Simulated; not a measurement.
# C2Rb2Pd, LDA with spin-orbit coupling: a self-consistent calculation at fixed positions

Program: an electronic-structure code (development build), plane waves with its own PAW datasets. The cell matches entry 1526412 of the Crystallography Open Database, at 1.050 times its volume per atom.

## Input

Lengths are in Å, energies in eV and positions fractional. Keys for the starting density, mixing and convergence are left out.

```yaml
crystal:
  lattice:
    - [2.722597, 4.715675, 0.0]
    - [-2.722597, 4.715675, 0.0]
    - [0.0, 0.0, 5.374767]
  atoms:
    - { symbol: C, position: [0.0, 0.0, 0.3809] }
    - { symbol: C, position: [0.0, 0.0, 0.6191] }
    - { symbol: Rb, position: [0.3333, 0.3334, 0.2775] }
    - { symbol: Rb, position: [0.6667, 0.6666, 0.7225] }
    - { symbol: Pd, position: [0.0, 0.0, 0.0] }
kpoints:
  mp_grid: { grid: [4, 4, 4], shift: [0.0, 0.0, 0.5] }
magnetization:
  noncollinear: true
  spin_orbit: true
scf:
  occupations: { method: fermi_dirac, width: 0.0565 }
hamiltonian:
  pseudopotentials: { kind: paw_fr }
  xc: lda
basis:
  ecutwfc: 420
```

## Result

- Free energy: -13674.4676 eV per cell, -2734.8935 eV per atom (its zero depends on the PAW datasets)
- Energy extrapolated to zero smearing: -13674.4676 eV per cell
- Valence electrons: 44
- k-points at the start of the run: 20
- Spin: spinor wavefunctions, with every site's spin moment under 0.01 μB

Electrons near each atom are the smooth valence density's integral over a sphere (radii in Å: C 1.06, Rb 1.40, Pd 1.40). The spheres may overlap, only waves up to 11 Å⁻¹ are summed, and the values aren't ionic charges.

| Atom | Electrons |
|---|---|
| C 1 | 4.17 |
| C 2 | 4.17 |
| Rb 3 | 7.45 |
| Rb 4 | 7.45 |
| Pd 5 | 17.45 |

Long-wave Fourier components of the smooth valence density, as its integral over the cell times exp(-iG·r), in electrons:

| h k l | d, Å | Re | Im |
|---|---|---|---|
| 0 0 1 | 5.375 | 8.32 | 0.00 |
| 0 1 0 | 4.716 | 15.4 | 0.00 |
| 1 1 0 | 4.716 | 15.4 | 0.00 |
| 1 0 0 | 4.716 | 15.4 | 0.00 |
| 0 1 1 | 3.545 | 1.34 | 0.00 |
| 0 1 -1 | 3.545 | 18.5 | 0.00 |
| 1 1 1 | 3.545 | 18.5 | 0.00 |
| 1 1 -1 | 3.545 | 1.33 | 0.00 |
| 1 0 1 | 3.545 | 1.33 | 0.00 |
| 1 0 -1 | 3.545 | 18.5 | 0.00 |
| 1 2 0 | 2.723 | 21.9 | 0.00 |
| 1 -1 0 | 2.723 | 21.9 | 0.00 |
| 2 1 0 | 2.723 | 21.9 | 0.00 |
| 0 0 2 | 2.687 | 4.23 | 0.00 |

This state isn't known to be the ground state.
